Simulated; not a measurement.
# Si2Al2Sr2, PBE0: a self-consistent calculation at fixed positions

Program: an electronic-structure code (development build), plane waves with its own PAW datasets. The cell is a crystal's, with a point defect. It was generated, and needn't be a real material.

## Input

Lengths are in Å, energies in eV and positions fractional. Keys for the starting density, mixing and convergence are left out.

```yaml
crystal:
  lattice:
    - [-0.007172, -0.005566, 4.756899]
    - [4.007305, -0.00474, -0.00605]
    - [1.996179, 9.351736, -2.392427]
  atoms:
    - { symbol: Si, position: [0.354055, 0.618396, 0.723438] }
    - { symbol: Si, position: [0.646235, 0.35472, 0.269976] }
    - { symbol: Al, position: [0.428705, 0.066967, 0.872979] }
    - { symbol: Al, position: [0.542218, 0.924733, 0.141012] }
    - { symbol: Sr, position: [0.973127, 0.504008, 0.991414] }
    - { symbol: Sr, position: [0.814836, 0.183177, 0.621636] }
kpoints:
  mp_grid: { grid: [3, 3, 1], shift: [0, 0, 0] }
magnetization:
  spin_polarized: false
scf:
  occupations: { method: methfessel_paxton, width: 0.018 }
hamiltonian:
  pseudopotentials: { kind: paw }
  xc: pbe0
basis:
  ecutwfc: 420
```

## Result

The hybrid ran on the mesh above. Its free energy and density were then corrected to a 4×5×2 mesh, by adding the change that a PBE run showed between the two meshes.

- Free energy: -9442.1310 eV per cell, -1573.6885 eV per atom (its zero depends on the PAW datasets)
- Valence electrons: 34
- k-points at the start of the run: 5
- Spin: not polarised

Electrons near each atom are the smooth valence density's integral over a sphere (radii in Å: Si 1.40, Al 1.40, Sr 1.40). The spheres may overlap, only waves up to 11 Å⁻¹ are summed, and the values aren't ionic charges.

| Atom | Electrons |
|---|---|
| Si 1 | 3.31 |
| Si 2 | 3.21 |
| Al 3 | 2.27 |
| Al 4 | 2.29 |
| Sr 5 | 8.05 |
| Sr 6 | 8.01 |

Long-wave Fourier components of the smooth valence density, as its integral over the cell times exp(-iG·r), in electrons:

| h k l | d, Å | Re | Im |
|---|---|---|---|
| 0 0 1 | 9.351 | 4.88 | 6.51 |
| 0 0 2 | 4.676 | 1.95 | -6.14 |
| 1 0 -1 | 4.613 | 2.94 | -5.76 |
| 1 0 0 | 4.607 | 3.49 | 6.99 |
| 0 1 0 | 3.920 | -4.15 | -5.41 |
| 0 1 1 | 3.916 | -4.32 | 5.04 |
| 1 0 -2 | 3.786 | 3.01 | 2.61 |
| 1 0 1 | 3.777 | 2.71 | -0.87 |
| 0 1 -1 | 3.375 | -7.25 | 2.60 |
| 0 1 2 | 3.367 | -6.92 | -2.48 |
| 0 0 3 | 3.117 | 8.15 | 4.37 |
| 1 -1 -1 | 3.069 | 1.31 | -1.32 |
| 1 1 0 | 3.060 | 1.31 | -0.52 |
| 1 0 -3 | 2.944 | 10.3 | 1.40 |

This state isn't known to be the ground state.
